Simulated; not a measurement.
# Ge2BaAl2, a composed functional: a self-consistent calculation at fixed positions

Program: an electronic-structure code (development build), plane waves with its own PAW datasets. The cell is a slab in vacuum. It was generated, and needn't be a real material.

## Input

Lengths are in Å, energies in eV and positions fractional. Keys for the starting density, mixing and convergence are left out.

```yaml
crystal:
  lattice:
    - [7.186322, 0.0, 0.0]
    - [1.136332, 3.919152, 0.0]
    - [0.0, 0.0, 20.03337419]
  atoms:
    - { symbol: Ge, position: [0.559234, 0.788312, 0.57570802] }
    - { symbol: Ge, position: [0.278967, 0.347894, 0.42429198] }
    - { symbol: Ba, position: [0.901021, 0.091702, 0.50409524] }
    - { symbol: Al, position: [0.47972, 0.747276, 0.43832798] }
    - { symbol: Al, position: [0.381861, 0.324961, 0.54678966] }
kpoints:
  mp_grid: { grid: [3, 5, 1], shift: [0.5, 0.0, 0.0] }
magnetization:
  spin_polarized: false
scf:
  occupations: { method: methfessel_paxton, width: 0.0436 }
  lower_state_search: "off"
hamiltonian:
  pseudopotentials: { kind: paw }
  xc: { exchange: { b88: 0.69, slater: 0.31 }, correlation: lyp }
efield:
  axis: 3
  dipole_correction: true
  amplitude: 0.102
basis:
  ecutwfc: 420
```

## Result

- Free energy: -15476.6566 eV per cell, -3095.3313 eV per atom (its zero depends on the PAW datasets)
- Energy extrapolated to zero smearing: -15476.6562 eV per cell
- Valence electrons: 44
- k-points at the start of the run: 8
- Spin: not polarised

Electrons near each atom are the smooth valence density's integral over a sphere (radii in Å: Ge 1.40, Ba 1.40, Al 1.40). The spheres may overlap, only waves up to 11 Å⁻¹ are summed, and the values aren't ionic charges.

| Atom | Electrons |
|---|---|
| Ge 1 | 12.96 |
| Ge 2 | 12.94 |
| Ba 3 | 7.32 |
| Al 4 | 1.99 |
| Al 5 | 2.16 |

Long-wave Fourier components of the smooth valence density, as its integral over the cell times exp(-iG·r), in electrons:

| h k l | d, Å | Re | Im |
|---|---|---|---|
| 0 0 1 | 20.033 | -39.7 | -0.03 |
| 0 0 2 | 10.017 | 28.4 | -0.05 |
| 1 0 0 | 6.902 | -11.9 | -5.26 |
| 0 0 3 | 6.678 | -13.5 | 0.27 |
| 1 0 1 | 6.526 | 2.25 | 0.33 |
| 1 0 -1 | 6.526 | 17.8 | 8.23 |
| 1 0 2 | 5.684 | 8.47 | 5.20 |
| 1 0 -2 | 5.684 | -18.4 | -8.51 |
| 0 0 4 | 5.008 | -0.67 | -0.55 |
| 1 0 3 | 4.799 | -17.3 | -9.76 |
| 1 0 -3 | 4.799 | 14.0 | 6.22 |
| 1 0 4 | 4.054 | 22.0 | 12.2 |
| 1 0 -4 | 4.054 | -6.24 | -2.23 |
| 0 0 5 | 4.007 | 11.1 | 0.76 |

This state isn't known to be the ground state.
